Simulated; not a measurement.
# RbZn4P3, PBE: a self-consistent calculation at fixed positions

Program: an electronic-structure code (development build), plane waves with its own PAW datasets. The cell is strained, with displaced atoms. It was generated, and needn't be a real material.

## Input

Lengths are in Å, energies in eV and positions fractional. Keys for the starting density, mixing and convergence are left out.

```yaml
crystal:
  lattice:
    - [4.089683, -0.00896, -0.027608]
    - [-0.00896, 4.087018, -0.006214]
    - [-0.068481, -0.015413, 9.892004]
  atoms:
    - { symbol: Rb, position: [0.015834, 0.052363, 0.4691] }
    - { symbol: Zn, position: [0.037705, 0.590531, 0.16258] }
    - { symbol: Zn, position: [0.438553, 0.986483, 0.172325] }
    - { symbol: Zn, position: [0.98873, 0.37495, 0.81183] }
    - { symbol: Zn, position: [0.504733, 0.0134, 0.863234] }
    - { symbol: P, position: [0.452749, 0.559629, 0.29468] }
    - { symbol: P, position: [0.491761, 0.447451, 0.731637] }
    - { symbol: P, position: [0.986955, 0.02442, 0.022604] }
kpoints:
  mp_grid: { grid: [5, 5, 2], shift: [0.0, 0.0, 0.5] }
magnetization:
  spin_polarized: false
scf:
  occupations: { method: fermi_dirac }
  lower_state_search: "off"
hamiltonian:
  pseudopotentials: { kind: paw }
  xc: pbe
basis:
  ecutwfc: 420
```

## Result

- Free energy: -18810.8350 eV per cell, -2351.3544 eV per atom (its zero depends on the PAW datasets)
- Energy extrapolated to zero smearing: -18810.8280 eV per cell
- Valence electrons: 72
- k-points at the start of the run: 25
- Spin: not polarised

Electrons near each atom are the smooth valence density's integral over a sphere (radii in Å: Rb 1.40, Zn 1.40, P 1.39). The spheres may overlap, only waves up to 11 Å⁻¹ are summed, and the values aren't ionic charges.

| Atom | Electrons |
|---|---|
| Rb 1 | 7.49 |
| Zn 2 | 11.69 |
| Zn 3 | 11.66 |
| Zn 4 | 11.59 |
| Zn 5 | 11.47 |
| P 6 | 4.87 |
| P 7 | 4.83 |
| P 8 | 4.74 |

Long-wave Fourier components of the smooth valence density, as its integral over the cell times exp(-iG·r), in electrons:

| h k l | d, Å | Re | Im |
|---|---|---|---|
| 0 0 1 | 9.891 | 18.0 | -2.74 |
| 0 0 2 | 4.946 | -16.4 | 2.27 |
| 1 0 0 | 4.089 | 3.04 | -6.34 |
| 0 1 0 | 4.087 | 6.85 | -3.76 |
| 1 0 -1 | 3.797 | 3.24 | -1.19 |
| 0 1 -1 | 3.781 | -10.7 | 3.11 |
| 0 1 1 | 3.773 | 15.8 | -0.92 |
| 1 0 1 | 3.761 | -9.87 | -1.57 |
| 0 0 3 | 3.297 | -32.6 | -2.55 |
| 1 0 -2 | 3.173 | 10.2 | 5.51 |
| 0 1 -2 | 3.155 | 1.16 | -3.74 |
| 0 1 2 | 3.146 | 20.4 | 4.37 |
| 1 0 2 | 3.131 | 0.68 | -0.18 |
| 1 -1 0 | 2.897 | -21.6 | 1.72 |

This state isn't known to be the ground state.
